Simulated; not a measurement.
# O4I2Bi2Ba2, PBE: a self-consistent calculation at fixed positions

Program: an electronic-structure code (development build), plane waves with its own PAW datasets. The cell is strained, with displaced atoms. It was generated, and needn't be a real material.

## Input

Lengths are in Å, energies in eV and positions fractional. Keys for the starting density, mixing and convergence are left out.

```yaml
crystal:
  lattice:
    - [5.619148, -0.016842, 0.069093]
    - [2.829094, -6.856216, 0.090961]
    - [-0.066489, 0.046839, -5.993564]
  atoms:
    - { symbol: O, position: [0.235174, 0.004505, 0.983326] }
    - { symbol: O, position: [0.732158, 0.051967, 0.461931] }
    - { symbol: O, position: [0.757767, 0.977725, 0.052632] }
    - { symbol: O, position: [0.266663, 0.977867, 0.496647] }
    - { symbol: I, position: [0.702993, 0.49679, 0.72211] }
    - { symbol: I, position: [0.326162, 0.500166, 0.257708] }
    - { symbol: Bi, position: [0.084847, 0.869665, 0.750581] }
    - { symbol: Bi, position: [0.947758, 0.129092, 0.297745] }
    - { symbol: Ba, position: [0.431474, 0.230902, 0.778212] }
    - { symbol: Ba, position: [0.631754, 0.772574, 0.254369] }
kpoints:
  mp_grid: { grid: [4, 3, 3], shift: [0.0, 0.5, 0.0] }
magnetization:
  spin_polarized: false
scf:
  occupations: { method: gaussian, width: 0.0436 }
  lower_state_search: "off"
hamiltonian:
  pseudopotentials: { kind: paw }
  xc: pbe
basis:
  ecutwfc: 420
```

## Result

- Free energy: -53992.0559 eV per cell, -5399.2056 eV per atom (its zero depends on the PAW datasets)
- Energy extrapolated to zero smearing: -53992.0559 eV per cell
- Valence electrons: 108
- k-points at the start of the run: 19
- Spin: not polarised

Electrons near each atom are the smooth valence density's integral over a sphere (radii in Å: O 0.95, I 1.40, Bi 1.40, Ba 1.40). The spheres may overlap, only waves up to 11 Å⁻¹ are summed, and the values aren't ionic charges.

| Atom | Electrons |
|---|---|
| O 1 | 5.65 |
| O 2 | 5.81 |
| O 3 | 5.64 |
| O 4 | 5.71 |
| I 5 | 15.23 |
| I 6 | 15.21 |
| Bi 7 | 12.81 |
| Bi 8 | 13.27 |
| Ba 9 | 7.46 |
| Ba 10 | 7.52 |

Long-wave Fourier components of the smooth valence density, as the integral over the cell of the density times exp(-iG·r), in electrons:

| h k l | d, Å | Re | Im |
|---|---|---|---|
| 0 1 0 | 6.847 | 11.9 | -0.66 |
| 0 0 1 | 5.992 | -5.85 | -2.64 |
| 1 1 0 | 5.208 | 24.4 | -1.22 |
| 1 0 0 | 5.187 | -0.65 | 1.01 |
| 0 1 -1 | 4.545 | 4.64 | 4.82 |
| 0 1 1 | 4.474 | -2.51 | 0.51 |
| 1 1 -1 | 3.986 | -16.6 | 3.03 |
| 1 0 -1 | 3.952 | 4.58 | -3.73 |
| 1 0 1 | 3.892 | -5.94 | -2.33 |
| 1 1 1 | 3.878 | 6.08 | 4.40 |
| 1 2 0 | 3.552 | 5.20 | -1.94 |
| 1 -1 0 | 3.533 | 16.6 | -2.58 |
| 0 2 0 | 3.424 | 31.1 | 0.03 |
| 1 2 -1 | 3.093 | 33.0 | -2.07 |

This state isn't known to be the ground state.
